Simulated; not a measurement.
# Ba2Br2F2, r2SCAN: a self-consistent calculation at fixed positions

Program: an electronic-structure code (development build), plane waves with its own PAW datasets. The cell is strained, with displaced atoms. It was generated, and needn't be a real material.

## Input

Lengths are in Å, energies in eV and positions fractional. Keys for the starting density, mixing and convergence are left out.

```yaml
crystal:
  lattice:
    - [4.574795, -0.035355, 0.011586]
    - [-0.035355, 4.6012, -0.037754]
    - [0.019124, -0.062317, 7.294675]
  atoms:
    - { symbol: Ba, position: [0.230271, 0.253158, 0.161778] }
    - { symbol: Ba, position: [0.73771, 0.730821, 0.802869] }
    - { symbol: Br, position: [0.162421, 0.268842, 0.663809] }
    - { symbol: Br, position: [0.729035, 0.769177, 0.342692] }
    - { symbol: F, position: [0.755525, 0.248809, 0.971974] }
    - { symbol: F, position: [0.26576, 0.763664, 0.95673] }
kpoints:
  mp_grid: { grid: [4, 4, 3], shift: [0.5, 0.0, 0.5] }
magnetization:
  spin_polarized: false
scf:
  occupations: { method: gaussian, width: 0.1814 }
  lower_state_search: "off"
hamiltonian:
  pseudopotentials: { kind: paw }
  xc: r2scan
basis:
  ecutwfc: 500
```

## Result

- Free energy: -19148.4495 eV per cell, -3191.4083 eV per atom (its zero depends on the PAW datasets)
- Energy extrapolated to zero smearing: -19148.4495 eV per cell
- Valence electrons: 48
- k-points at the start of the run: 24
- Spin: not polarised

Electrons near each atom are the smooth valence density's integral over a sphere (radii in Å: Ba 1.40, Br 1.40, F 0.96). The spheres may overlap, only waves up to 11 Å⁻¹ are summed, and the values aren't ionic charges.

| Atom | Electrons |
|---|---|
| Ba 1 | 7.31 |
| Ba 2 | 7.38 |
| Br 3 | 6.17 |
| Br 4 | 6.13 |
| F 5 | 6.75 |
| F 6 | 6.75 |

Long-wave Fourier components of the smooth valence density, as its integral over the cell times exp(-iG·r), in electrons:

| h k l | d, Å | Re | Im |
|---|---|---|---|
| 0 0 1 | 7.294 | 13.5 | 4.00 |
| 0 1 0 | 4.600 | -0.23 | -0.05 |
| 1 0 0 | 4.574 | 1.79 | 0.77 |
| 0 1 -1 | 3.921 | 2.72 | -0.08 |
| 1 0 1 | 3.884 | -2.79 | 0.14 |
| 1 0 -1 | 3.867 | 0.70 | -2.60 |
| 0 1 1 | 3.862 | -2.08 | -2.46 |
| 0 0 2 | 3.647 | 1.74 | 4.07 |
| 1 -1 0 | 3.269 | 2.21 | 3.66 |
| 1 1 0 | 3.219 | -2.52 | -3.79 |
| 1 -1 1 | 3.000 | -11.1 | -3.29 |
| 1 -1 -1 | 2.966 | -10.1 | 1.69 |
| 1 1 -1 | 2.954 | 9.09 | -3.18 |
| 1 1 1 | 2.936 | 12.2 | 1.36 |

This state isn't known to be the ground state.
